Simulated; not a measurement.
# CeSi2Cr2C, a composed functional: a self-consistent calculation at fixed positions

Program: an electronic-structure code (development build), plane waves with its own PAW datasets. The cell is strained, with displaced atoms. It was generated, and needn't be a real material.

## Input

Lengths are in Å, energies in eV and positions fractional. Keys for the starting density, mixing and convergence are left out.

```yaml
crystal:
  lattice:
    - [4.118184, -0.004837, -0.000115]
    - [-0.004837, 4.113998, 0.015634]
    - [-0.000152, 0.020592, 5.404933]
  atoms:
    - { symbol: Ce, position: [0.996745, 0.993237, 0.987949] }
    - { symbol: Si, position: [0.493794, 0.437235, 0.238946] }
    - { symbol: Si, position: [0.537821, 0.482516, 0.739082] }
    - { symbol: Cr, position: [0.032784, 0.456243, 0.508541] }
    - { symbol: Cr, position: [0.516861, 0.065619, 0.484535] }
    - { symbol: C, position: [0.019832, 0.00899, 0.518005] }
kpoints:
  mp_grid: { grid: [5, 5, 4], shift: [0.0, 0.5, 0.0] }
magnetization:
  spin_polarized: false
scf:
  occupations: { method: fermi_dirac }
  lower_state_search: "off"
hamiltonian:
  pseudopotentials: { kind: paw }
  xc: { exchange: b88, correlation: lyp }
basis:
  ecutwfc: 420
```

## Result

- Free energy: -14894.7450 eV per cell, -2482.4575 eV per atom (its zero depends on the PAW datasets)
- Energy extrapolated to zero smearing: -14894.5998 eV per cell
- Valence electrons: 52
- k-points at the start of the run: 51
- Spin: not polarised

Electrons near each atom are the smooth valence density's integral over a sphere (radii in Å: Ce 1.40, Si 1.40, Cr 1.40, C 1.06). The spheres may overlap, only waves up to 11 Å⁻¹ are summed, and the values aren't ionic charges.

| Atom | Electrons |
|---|---|
| Ce 1 | 9.37 |
| Si 2 | 3.91 |
| Si 3 | 3.73 |
| Cr 4 | 14.10 |
| Cr 5 | 14.22 |
| C 6 | 3.90 |

Long-wave Fourier components of the smooth valence density, as its integral over the cell times exp(-iG·r), in electrons:

| h k l | d, Å | Re | Im |
|---|---|---|---|
| 0 0 1 | 5.405 | -19.1 | 0.52 |
| 1 0 0 | 4.118 | 5.68 | -0.92 |
| 0 1 0 | 4.114 | 5.49 | -8.55 |
| 0 1 1 | 3.286 | 2.55 | 6.32 |
| 1 0 -1 | 3.276 | 3.02 | -0.85 |
| 1 0 1 | 3.276 | 2.70 | 3.68 |
| 0 1 -1 | 3.262 | 3.81 | 7.95 |
| 1 -1 0 | 2.914 | -8.48 | 0.44 |
| 1 1 0 | 2.907 | -8.73 | 4.22 |
| 0 0 2 | 2.702 | 21.3 | 0.63 |
| 1 -1 -1 | 2.571 | 17.2 | -2.12 |
| 1 1 1 | 2.566 | 17.8 | -2.25 |
| 1 -1 1 | 2.559 | 16.2 | -0.38 |
| 1 1 -1 | 2.554 | 16.0 | -3.81 |

This state isn't known to be the ground state.
